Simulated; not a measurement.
# CrNiCo, revPBE: a self-consistent calculation at fixed positions

Program: an electronic-structure code (development build), plane waves with its own PAW datasets. The cell is a known structure type with other elements put in, at an estimated volume. It was generated, and needn't be a real material.

## Input

Lengths are in Å, energies in eV and positions fractional. Keys for the starting density, mixing and convergence are left out.

```yaml
crystal:
  lattice:
    - [2.58775341, 0.0, 0.0]
    - [-1.2938767, 2.24106019, 0.0]
    - [0.0, 0.0, 6.3385467]
  atoms:
    - { symbol: Cr, position: [0.0, 0.0, 0.0], spin: 1.66, spin_axis: [0.0, 0.0, 1.0] }
    - { symbol: Ni, position: [0.333333333, 0.666666667, 0.333333333], spin: 1.1, spin_axis: [1.0, 0.0, 0.0] }
    - { symbol: Co, position: [0.666666667, 0.333333333, 0.666666667], spin: 1.66, spin_axis: [0.0, 0.0, -1.0] }
kpoints:
  mp_grid: { grid: [8, 8, 3], shift: [0.0, 0.0, 0.5] }
magnetization:
  noncollinear: true
  spin_orbit: false
scf:
  occupations: { method: gaussian, width: 0.092 }
hamiltonian:
  pseudopotentials: { kind: paw }
  xc: revpbe
basis:
  ecutwfc: 420
```

## Result

The moments were held by a constraint that the input above leaves out: spin_locking {"lock_directions": true}.

- Free energy: -14353.3711 eV per cell, -4784.4570 eV per atom (its zero depends on the PAW datasets)
- Energy extrapolated to zero smearing: -14353.3621 eV per cell
- Valence electrons: 49
- k-points at the start of the run: 25
- Spin: spinor wavefunctions
- Total spin moment of the cell: about (0.0, 0.0, -0.8) μB

Electrons near each atom are the smooth valence density's integral over a sphere (radii in Å: Cr 1.40, Ni 1.38, Co 1.39). The spheres may overlap, only waves up to 11 Å⁻¹ are summed, and the values aren't ionic charges. The spin moments are the program's own, under a smooth weight round each atom that overlaps its neighbours', so an atom can show some of a neighbour's spin and they needn't add up to the total.

| Atom | Electrons | Spin moment (x, y, z), μB |
|---|---|---|
| Cr 1 | 13.64 | 0.00, 0.00, 0.46 |
| Ni 2 | 17.77 | 0.00, 0.00, 0.00 |
| Co 3 | 16.76 | 0.00, 0.00, -1.31 |

Long-wave Fourier components of the smooth valence density, as its integral over the cell times exp(-iG·r), in electrons:

| h k l | d, Å | Re | Im |
|---|---|---|---|
| 0 0 1 | 6.338 | -3.62 | -0.89 |
| 0 0 2 | 3.169 | -3.74 | 0.91 |
| 0 1 0 | 2.241 | -3.58 | 0.83 |
| 1 0 0 | 2.241 | -3.58 | -0.83 |
| 1 -1 0 | 2.241 | -3.58 | 0.83 |
| 0 1 1 | 2.113 | 27.8 | 0.00 |
| 0 1 -1 | 2.113 | -3.55 | -0.83 |
| 1 0 1 | 2.113 | -3.55 | 0.83 |
| 1 0 -1 | 2.113 | 27.8 | 0.00 |
| 1 -1 1 | 2.113 | 27.8 | 0.00 |
| 1 -1 -1 | 2.113 | -3.55 | -0.83 |
| 0 0 3 | 2.113 | 27.9 | 0.00 |
| 0 1 2 | 1.830 | -3.29 | -0.74 |
| 0 1 -2 | 1.830 | 24.4 | 0.00 |
